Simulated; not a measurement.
# Pb2Pt4O8, a composed functional: a self-consistent calculation at fixed positions

Program: an electronic-structure code (development build), plane waves with its own PAW datasets. The cell is strained, with displaced atoms. It was generated, and needn't be a real material.

## Input

Lengths are in Å, energies in eV and positions fractional. Keys for the starting density, mixing and convergence are left out.

```yaml
crystal:
  lattice:
    - [6.151178, -0.116367, -0.038053]
    - [-2.966626, 5.969496, 0.19825]
    - [-1.799652, -1.399152, 5.081162]
  atoms:
    - { symbol: Pb, position: [0.737187, 0.865108, 0.115911] }
    - { symbol: Pb, position: [0.225439, 0.115784, 0.853884] }
    - { symbol: Pt, position: [0.003452, 0.484226, 0.522236] }
    - { symbol: Pt, position: [0.491331, 0.980955, 0.50084] }
    - { symbol: Pt, position: [0.010478, 0.516855, 0.991211] }
    - { symbol: Pt, position: [0.517513, 0.531195, 0.520951] }
    - { symbol: O, position: [0.588655, 0.284211, 0.325122] }
    - { symbol: O, position: [0.375358, 0.713019, 0.689183] }
    - { symbol: O, position: [0.31604, 0.445054, 0.119954] }
    - { symbol: O, position: [0.656318, 0.501268, 0.875366] }
    - { symbol: O, position: [0.185607, 0.862224, 0.192998] }
    - { symbol: O, position: [0.855735, 0.17692, 0.845446] }
    - { symbol: O, position: [0.139821, 0.278615, 0.484984] }
    - { symbol: O, position: [0.865815, 0.701162, 0.532851] }
kpoints:
  mp_grid: { grid: [4, 3, 4], shift: [0.5, 0.0, 0.0] }
magnetization:
  spin_polarized: false
scf:
  occupations: { method: fermi_dirac }
  lower_state_search: "off"
hamiltonian:
  pseudopotentials: { kind: paw }
  xc: { exchange: { b88: 0.29, rpbe: 0.71 }, correlation: lda }
basis:
  ecutwfc: 420
```

## Result

- Free energy: -79198.9008 eV per cell, -5657.0643 eV per atom (its zero depends on the PAW datasets)
- Energy extrapolated to zero smearing: -79198.8027 eV per cell
- Valence electrons: 148
- k-points at the start of the run: 24
- Spin: not polarised

Electrons near each atom are the smooth valence density's integral over a sphere (radii in Å: Pb 1.40, Pt 1.40, O 0.95). The spheres may overlap, only waves up to 11 Å⁻¹ are summed, and the values aren't ionic charges.

| Atom | Electrons |
|---|---|
| Pb 1 | 11.83 |
| Pb 2 | 11.89 |
| Pt 3 | 17.49 |
| Pt 4 | 17.20 |
| Pt 5 | 17.20 |
| Pt 6 | 17.47 |
| O 7 | 5.59 |
| O 8 | 5.75 |
| O 9 | 5.68 |
| O 10 | 5.73 |
| O 11 | 5.73 |
| O 12 | 5.66 |
| O 13 | 5.72 |
| O 14 | 5.78 |

Long-wave Fourier components of the smooth valence density, as the integral over the cell of the density times exp(-iG·r), in electrons:

| h k l | d, Å | Re | Im |
|---|---|---|---|
| 0 1 0 | 5.738 | -24.2 | 3.02 |
| 1 -1 0 | 5.356 | -10.2 | 2.84 |
| 0 0 1 | 5.111 | -17.0 | 6.55 |
| 1 0 0 | 5.016 | -0.10 | -2.67 |
| 1 0 -1 | 4.598 | 18.9 | -3.14 |
| 0 1 -1 | 4.381 | 1.79 | 2.93 |
| 1 -1 -1 | 4.119 | 8.41 | -0.69 |
| 0 1 1 | 3.426 | 10.6 | -5.97 |
| 1 -1 1 | 3.384 | 5.95 | -1.25 |
| 1 -2 0 | 3.320 | 0.90 | 0.83 |
| 1 1 -1 | 3.221 | -14.2 | 5.68 |
| 1 1 0 | 3.080 | -22.2 | -7.12 |
| 1 0 1 | 3.032 | 20.7 | 3.30 |
| 2 -1 -1 | 2.985 | -25.5 | -0.42 |

This state isn't known to be the ground state.
